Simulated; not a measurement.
# C4S6, PBE: a self-consistent calculation at fixed positions

Program: an electronic-structure code (development build), plane waves with its own PAW datasets. The cell is a known structure type with other elements put in, at an estimated volume. It was generated, and needn't be a real material.

## Input

Lengths are in Å, energies in eV and positions fractional. Keys for the starting density, mixing and convergence are left out.

```yaml
crystal:
  lattice:
    - [0.0, 5.846014, 0.0]
    - [5.076754, -2.923007, 0.0]
    - [3.321962, 0.0, -5.491706]
  atoms:
    - { symbol: C, position: [0.44447, 0.08426, 0.87488] }
    - { symbol: C, position: [0.63979, 0.08426, 0.37488] }
    - { symbol: C, position: [0.13232, 0.40052, 0.88441] }
    - { symbol: C, position: [0.2682, 0.40052, 0.38441] }
    - { symbol: S, position: [0.0811, 0.99, 0.0162] }
    - { symbol: S, position: [0.9089, 0.99, 0.5162] }
    - { symbol: S, position: [0.2453, 0.6756, 0.5001] }
    - { symbol: S, position: [0.4303, 0.6756, 0.0001] }
    - { symbol: S, position: [0.7581, 0.3482, 0.9916] }
    - { symbol: S, position: [0.5901, 0.3482, 0.4916] }
kpoints:
  mp_grid: { grid: [4, 4, 4], shift: [0.0, 0.0, 0.0] }
magnetization:
  spin_polarized: false
scf:
  occupations: { method: fermi_dirac, width: 0.1455 }
  lower_state_search: "off"
hamiltonian:
  pseudopotentials: { kind: paw }
  xc: pbe
basis:
  ecutwfc: 420
```

## Result

- Free energy: -6401.5955 eV per cell, -640.1596 eV per atom (its zero depends on the PAW datasets)
- Energy extrapolated to zero smearing: -6401.4055 eV per cell
- Valence electrons: 52
- k-points at the start of the run: 24
- Spin: not polarised

Electrons near each atom are the smooth valence density's integral over a sphere (radii in Å: C 1.06, S 1.32). The spheres may overlap, only waves up to 11 Å⁻¹ are summed, and the values aren't ionic charges.

| Atom | Electrons |
|---|---|
| C 1 | 3.45 |
| C 2 | 3.45 |
| C 3 | 3.44 |
| C 4 | 3.44 |
| S 5 | 5.24 |
| S 6 | 5.24 |
| S 7 | 5.18 |
| S 8 | 5.18 |
| S 9 | 5.18 |
| S 10 | 5.18 |

Long-wave Fourier components of the smooth valence density, as its integral over the cell times exp(-iG·r), in electrons:

| h k l | d, Å | Re | Im |
|---|---|---|---|
| 1 0 0 | 4.850 | -2.83 | -3.30 |
| 1 -1 0 | 4.850 | -2.83 | 3.30 |
| 0 1 0 | 4.344 | 0.22 | -5.26 |
| 1 0 1 | 4.304 | 2.32 | -0.65 |
| 1 -1 -1 | 4.304 | -2.32 | -0.65 |
| 1 0 -1 | 3.205 | -0.18 | -2.17 |
| 1 -1 1 | 3.205 | 0.18 | -2.17 |
| 0 1 2 | 3.181 | 4.71 | -0.66 |
| 1 1 1 | 2.929 | -0.37 | -11.8 |
| 1 -2 -1 | 2.929 | 0.37 | -11.8 |
| 2 -1 0 | 2.923 | 10.8 | 0.00 |
| 1 0 2 | 2.755 | 2.25 | -2.90 |
| 1 -1 -2 | 2.755 | 2.25 | 2.90 |
| 0 0 2 | 2.746 | 13.1 | 7.58 |

This state isn't known to be the ground state.
